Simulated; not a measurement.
# SiCl6, a composed functional: a self-consistent calculation at fixed positions

Program: an electronic-structure code (development build), plane waves with its own PAW datasets. The system is an isolated atom, molecule or cluster in a periodic box.

## Input

Lengths are in Å, energies in eV and positions fractional. Keys for the starting density, mixing and convergence are left out.

```yaml
crystal:
  lattice:
    - [12.606942, 0.0, 0.0]
    - [0.0, 12.450514, 0.0]
    - [0.0, 0.0, 12.904633]
  atoms:
    - { symbol: Si, position: [0.50332137, 0.499628397, 0.499573319], spin: 1.0 }
    - { symbol: Cl, position: [0.50023777, 0.535104744, 0.351545291] }
    - { symbol: Cl, position: [0.406128295, 0.625820387, 0.524644078] }
    - { symbol: Cl, position: [0.498123372, 0.463516543, 0.648454709] }
    - { symbol: Cl, position: [0.593360418, 0.374179613, 0.475718753] }
    - { symbol: Cl, position: [0.625649802, 0.591930327, 0.522028313] }
    - { symbol: Cl, position: [0.374350198, 0.40830736, 0.480284242] }
kpoints:
  mp_grid: { grid: [1, 1, 1], shift: [0.0, 0.0, 0.0] }
magnetization:
  spin_polarized: true
scf:
  occupations: { method: methfessel_paxton, width: 0.0149 }
hamiltonian:
  pseudopotentials: { kind: paw }
  xc: { exchange: { b88: 0.85, rpbe: 0.15 }, correlation: pbesol }
basis:
  ecutwfc: 420
total_charge: 1
```

## Result

- Free energy: -7151.5187 eV per cell, -1021.6455 eV per atom (its zero depends on the PAW datasets)
- Energy extrapolated to zero smearing: -7151.5187 eV per cell
- Valence electrons: 45
- k-points at the start of the run: 1
- Spin: collinear
- Total spin moment of the cell: about 3.0 μB

Electrons near each atom are the smooth valence density's integral over a sphere (radii in Å: Si 1.40, Cl 1.28). The spheres may overlap, only waves up to 11 Å⁻¹ are summed, and the values aren't ionic charges. The spin moments are the program's own, from other spheres that don't overlap.

| Atom | Electrons | Spin moment, μB |
|---|---|---|
| Si 1 | 6.36 | -0.01 |
| Cl 2 | 6.27 | 0.30 |
| Cl 3 | 6.21 | 0.34 |
| Cl 4 | 6.25 | 0.32 |
| Cl 5 | 6.27 | 0.29 |
| Cl 6 | 6.28 | 0.28 |
| Cl 7 | 6.23 | 0.34 |

Long-wave Fourier components of the smooth valence density, as its integral over the cell times exp(-iG·r), in electrons:

| h k l | d, Å | Re | Im |
|---|---|---|---|
| 0 0 1 | 12.905 | -37.6 | 0.10 |
| 1 0 0 | 12.607 | -37.1 | -0.01 |
| 0 1 0 | 12.450 | -36.8 | -0.05 |
| 1 0 1 | 9.018 | 30.3 | -0.07 |
| 1 0 -1 | 9.018 | 30.3 | 0.05 |
| 0 1 1 | 8.960 | 30.1 | -0.03 |
| 0 1 -1 | 8.960 | 30.2 | 0.10 |
| 1 1 0 | 8.859 | 30.7 | 0.07 |
| 1 -1 0 | 8.859 | 30.5 | -0.06 |
| 1 1 1 | 7.303 | -24.8 | -0.03 |
| 1 1 -1 | 7.303 | -24.2 | -0.03 |
| 1 -1 1 | 7.303 | -23.8 | 0.13 |
| 1 -1 -1 | 7.303 | -25.0 | -0.02 |
| 0 0 2 | 6.452 | 22.2 | -0.17 |

This state isn't known to be the ground state.
